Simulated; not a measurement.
# B4W4Pt4, PBE: a self-consistent calculation at fixed positions

Program: an electronic-structure code (development build), plane waves with its own PAW datasets. The cell is a known structure type with other elements put in, at an estimated volume. It was generated, and needn't be a real material.

## Input

Lengths are in Å, energies in eV and positions fractional. Keys for the starting density, mixing and convergence are left out.

```yaml
crystal:
  lattice:
    - [6.055934, 0.0, 0.0]
    - [0.0, 3.376355, 0.0]
    - [0.0, 0.0, 7.012023]
  atoms:
    - { symbol: B, position: [0.765, 0.25, 0.623] }
    - { symbol: B, position: [0.735, 0.75, 0.123] }
    - { symbol: B, position: [0.265, 0.25, 0.877] }
    - { symbol: B, position: [0.235, 0.75, 0.377] }
    - { symbol: W, position: [0.021, 0.25, 0.18] }
    - { symbol: W, position: [0.479, 0.75, 0.68] }
    - { symbol: W, position: [0.521, 0.25, 0.32] }
    - { symbol: W, position: [0.979, 0.75, 0.82] }
    - { symbol: Pt, position: [0.142, 0.25, 0.561] }
    - { symbol: Pt, position: [0.358, 0.75, 0.061] }
    - { symbol: Pt, position: [0.642, 0.25, 0.939] }
    - { symbol: Pt, position: [0.858, 0.75, 0.439] }
kpoints:
  mp_grid: { grid: [3, 5, 3], shift: [0.0, 0.5, 0.5] }
magnetization:
  spin_polarized: false
scf:
  occupations: { method: fermi_dirac }
  lower_state_search: "off"
hamiltonian:
  pseudopotentials: { kind: paw }
  xc: pbe
basis:
  ecutwfc: 420
```

## Result

- Free energy: -92254.5390 eV per cell, -7687.8783 eV per atom (its zero depends on the PAW datasets)
- Energy extrapolated to zero smearing: -92254.4327 eV per cell
- Valence electrons: 140
- k-points at the start of the run: 12
- Spin: not polarised

Electrons near each atom are the smooth valence density's integral over a sphere (radii in Å: B 1.15, W 1.40, Pt 1.40). The spheres may overlap, only waves up to 11 Å⁻¹ are summed, and the values aren't ionic charges.

| Atom | Electrons |
|---|---|
| B 1 | 3.06 |
| B 2 | 3.06 |
| B 3 | 3.06 |
| B 4 | 3.06 |
| W 5 | 12.53 |
| W 6 | 12.53 |
| W 7 | 12.53 |
| W 8 | 12.53 |
| Pt 9 | 17.70 |
| Pt 10 | 17.70 |
| Pt 11 | 17.70 |
| Pt 12 | 17.70 |

Long-wave Fourier components of the smooth valence density, as its integral over the cell times exp(-iG·r), in electrons:

| h k l | d, Å | Re | Im |
|---|---|---|---|
| 1 0 1 | 4.583 | -16.2 | 0.00 |
| 1 0 -1 | 4.583 | -16.2 | 0.00 |
| 0 0 2 | 3.506 | 13.7 | 0.00 |
| 0 1 1 | 3.042 | -6.60 | 0.00 |
| 0 1 -1 | 3.042 | 6.60 | 0.00 |
| 1 0 2 | 3.034 | -21.1 | 0.00 |
| 1 0 -2 | 3.034 | 21.1 | 0.00 |
| 2 0 0 | 3.028 | 13.8 | 0.00 |
| 2 0 1 | 2.780 | 7.85 | 0.00 |
| 2 0 -1 | 2.780 | -7.85 | 0.00 |
| 1 1 1 | 2.718 | 23.6 | 0.00 |
| 1 1 -1 | 2.718 | 23.6 | 0.00 |
| 1 -1 1 | 2.718 | -23.6 | 0.00 |
| 1 -1 -1 | 2.718 | -23.6 | 0.00 |

This state isn't known to be the ground state.
